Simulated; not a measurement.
# NbNaO3, BLYP: a self-consistent calculation at fixed positions

Program: an electronic-structure code (development build), plane waves with its own PAW datasets. The cell is strained, with displaced atoms. It was generated, and needn't be a real material.

## Input

Lengths are in Å, energies in eV and positions fractional. Keys for the starting density, mixing and convergence are left out.

```yaml
crystal:
  lattice:
    - [3.799748, -0.001814, 0.014558]
    - [-0.001814, 3.809713, -0.014455]
    - [0.014558, -0.014455, 3.817593]
  atoms:
    - { symbol: Nb, position: [0.485477, 0.499329, 0.529047] }
    - { symbol: Na, position: [0.035111, 0.999513, 0.023162] }
    - { symbol: O, position: [0.497635, 0.494343, 0.010724] }
    - { symbol: O, position: [0.982086, 0.565107, 0.506214] }
    - { symbol: O, position: [0.505079, 0.0043, 0.482283] }
kpoints:
  mp_grid: { grid: [5, 5, 5], shift: [0.5, 0.0, 0.0] }
magnetization:
  spin_polarized: false
scf:
  occupations: { method: fermi_dirac }
  lower_state_search: "off"
hamiltonian:
  pseudopotentials: { kind: paw }
  xc: blyp
basis:
  ecutwfc: 420
```

## Result

- Free energy: -7767.3490 eV per cell, -1553.4698 eV per atom (its zero depends on the PAW datasets)
- Energy extrapolated to zero smearing: -7767.3490 eV per cell
- Valence electrons: 40
- k-points at the start of the run: 63
- Spin: not polarised

Electrons near each atom are the smooth valence density's integral over a sphere (radii in Å: Nb 1.40, Na 1.40, O 0.95). The spheres may overlap, only waves up to 11 Å⁻¹ are summed, and the values aren't ionic charges.

| Atom | Electrons |
|---|---|
| Nb 1 | 12.71 |
| Na 2 | 8.31 |
| O 3 | 5.89 |
| O 4 | 5.87 |
| O 5 | 5.87 |

Long-wave Fourier components of the smooth valence density, as the integral over the cell of the density times exp(-iG·r), in electrons:

| h k l | d, Å | Re | Im |
|---|---|---|---|
| 0 0 1 | 3.817 | -6.02 | -0.27 |
| 0 1 0 | 3.810 | -5.66 | 1.71 |
| 1 0 0 | 3.800 | -6.24 | -1.68 |
| 0 1 -1 | 2.707 | 7.62 | 0.71 |
| 1 0 1 | 2.703 | 7.57 | -2.60 |
| 1 -1 0 | 2.692 | 8.36 | -3.10 |
| 1 1 0 | 2.689 | 7.99 | 0.91 |
| 0 1 1 | 2.686 | 7.41 | -4.00 |
| 1 0 -1 | 2.683 | 7.75 | -0.45 |
| 1 -1 1 | 2.211 | 10.9 | 0.07 |
| 1 1 1 | 2.199 | 11.1 | -2.64 |
| 1 1 -1 | 2.198 | 11.6 | -2.70 |
| 1 -1 -1 | 2.189 | 11.2 | -0.03 |
| 0 0 2 | 1.909 | 16.7 | -2.66 |

This state isn't known to be the ground state.
